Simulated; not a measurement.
# Au2Rb2Se2, r2SCAN: a self-consistent calculation at fixed positions

Program: an electronic-structure code (development build), plane waves with its own PAW datasets. The cell is strained, with displaced atoms. It was generated, and needn't be a real material.

## Input

Lengths are in Å, energies in eV and positions fractional. Keys for the starting density, mixing and convergence are left out.

```yaml
crystal:
  lattice:
    - [3.405961, 4.226047, -0.10565]
    - [3.4475, -4.259858, -0.038167]
    - [0.143011, 0.054621, -6.677052]
  atoms:
    - { symbol: Au, position: [0.992989, 0.958038, 0.989908] }
    - { symbol: Au, position: [0.97265, 0.006121, 0.533244] }
    - { symbol: Rb, position: [0.34544, 0.622051, 0.741552] }
    - { symbol: Rb, position: [0.567614, 0.369715, 0.234556] }
    - { symbol: Se, position: [0.783133, 0.242006, 0.784521] }
    - { symbol: Se, position: [0.208026, 0.794304, 0.278395] }
kpoints:
  mp_grid: { grid: [4, 4, 3], shift: [0.5, 0.5, 0.0] }
magnetization:
  spin_polarized: false
scf:
  occupations: { method: fermi_dirac }
  lower_state_search: "off"
hamiltonian:
  pseudopotentials: { kind: paw }
  xc: r2scan
basis:
  ecutwfc: 500
```

## Result

- Free energy: -43843.9890 eV per cell, -7307.3315 eV per atom (its zero depends on the PAW datasets)
- Energy extrapolated to zero smearing: -43843.9890 eV per cell
- Valence electrons: 88
- k-points at the start of the run: 24
- Spin: not polarised

Electrons near each atom are the smooth valence density's integral over a sphere (radii in Å: Au 1.40, Rb 1.40, Se 1.40). The spheres may overlap, only waves up to 11 Å⁻¹ are summed, and the values aren't ionic charges.

| Atom | Electrons |
|---|---|
| Au 1 | 17.82 |
| Au 2 | 17.85 |
| Rb 3 | 7.47 |
| Rb 4 | 7.46 |
| Se 5 | 15.11 |
| Se 6 | 15.07 |

Long-wave Fourier components of the smooth valence density, as the integral over the cell of the density times exp(-iG·r), in electrons:

| h k l | d, Å | Re | Im |
|---|---|---|---|
| 0 0 1 | 6.672 | 1.22 | 4.54 |
| 0 1 0 | 5.356 | 27.0 | 2.82 |
| 1 0 0 | 5.302 | 28.8 | 0.88 |
| 1 -1 0 | 4.242 | 5.77 | -3.34 |
| 1 0 1 | 4.241 | -18.1 | 8.90 |
| 0 1 1 | 4.224 | 15.8 | -0.41 |
| 0 1 -1 | 4.131 | -17.4 | -2.09 |
| 1 0 -1 | 4.066 | 18.1 | -1.51 |
| 1 -1 1 | 3.607 | -19.6 | -4.81 |
| 1 -1 -1 | 3.554 | 18.8 | -4.50 |
| 1 1 0 | 3.424 | 57.6 | 6.48 |
| 0 0 2 | 3.336 | -6.52 | 4.02 |
| 1 1 1 | 3.100 | 2.07 | 5.08 |
| 1 1 -1 | 2.995 | -1.37 | -1.36 |

This state isn't known to be the ground state.
